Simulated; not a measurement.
# HfF6Rb2, BLYP: a self-consistent calculation at fixed positions

Program: an electronic-structure code (development build), plane waves with its own PAW datasets. The cell is strained, with displaced atoms. It was generated, and needn't be a real material.

## Input

Lengths are in Å, energies in eV and positions fractional. Keys for the starting density, mixing and convergence are left out.

```yaml
crystal:
  lattice:
    - [6.312309, -0.111609, 0.078789]
    - [-3.252811, 5.210276, 0.11866]
    - [0.061847, 0.143261, 4.900969]
  atoms:
    - { symbol: Hf, position: [0.995155, 0.000264, 0.037745] }
    - { symbol: F, position: [0.172092, 0.818943, 0.181653] }
    - { symbol: F, position: [0.183969, 0.328697, 0.218132] }
    - { symbol: F, position: [0.64964, 0.838877, 0.217842] }
    - { symbol: F, position: [0.831098, 0.166639, 0.785235] }
    - { symbol: F, position: [0.308336, 0.144644, 0.767525] }
    - { symbol: F, position: [0.8263, 0.670032, 0.815365] }
    - { symbol: Rb, position: [0.351897, 0.679758, 0.69531] }
    - { symbol: Rb, position: [0.654785, 0.335631, 0.300126] }
kpoints:
  mp_grid: { grid: [4, 4, 4], shift: [0.5, 0.5, 0.0] }
magnetization:
  spin_polarized: false
scf:
  occupations: { method: fermi_dirac }
  lower_state_search: "off"
hamiltonian:
  pseudopotentials: { kind: paw }
  xc: blyp
basis:
  ecutwfc: 420
```

## Result

- Free energy: -27183.4543 eV per cell, -3020.3838 eV per atom (its zero depends on the PAW datasets)
- Energy extrapolated to zero smearing: -27183.4543 eV per cell
- Valence electrons: 86
- k-points at the start of the run: 32
- Spin: not polarised

Electrons near each atom are the smooth valence density's integral over a sphere (radii in Å: Hf 1.40, F 0.96, Rb 1.40). The spheres may overlap, only waves up to 11 Å⁻¹ are summed, and the values aren't ionic charges.

| Atom | Electrons |
|---|---|
| Hf 1 | 24.24 |
| F 2 | 6.71 |
| F 3 | 6.74 |
| F 4 | 6.74 |
| F 5 | 6.69 |
| F 6 | 6.71 |
| F 7 | 6.72 |
| Rb 8 | 7.45 |
| Rb 9 | 7.45 |

Long-wave Fourier components of the smooth valence density, as its integral over the cell times exp(-iG·r), in electrons:

| h k l | d, Å | Re | Im |
|---|---|---|---|
| 1 -1 0 | 5.470 | 22.3 | 1.12 |
| 1 0 0 | 5.290 | 19.9 | -0.24 |
| 0 1 0 | 5.145 | 22.9 | 0.90 |
| 0 0 1 | 4.893 | 26.8 | -4.83 |
| 1 0 1 | 3.692 | 21.4 | -1.83 |
| 1 -1 -1 | 3.663 | 19.1 | 3.18 |
| 0 1 1 | 3.658 | 22.4 | -0.25 |
| 1 -1 1 | 3.631 | 22.6 | -4.93 |
| 1 0 -1 | 3.500 | 24.6 | 3.75 |
| 0 1 -1 | 3.443 | 19.3 | 5.08 |
| 2 -1 0 | 3.154 | 15.3 | -1.25 |
| 1 -2 0 | 3.062 | 14.9 | 3.13 |
| 1 1 0 | 2.967 | 14.6 | -1.38 |
| 2 -2 0 | 2.735 | -1.67 | 0.48 |

This state isn't known to be the ground state.
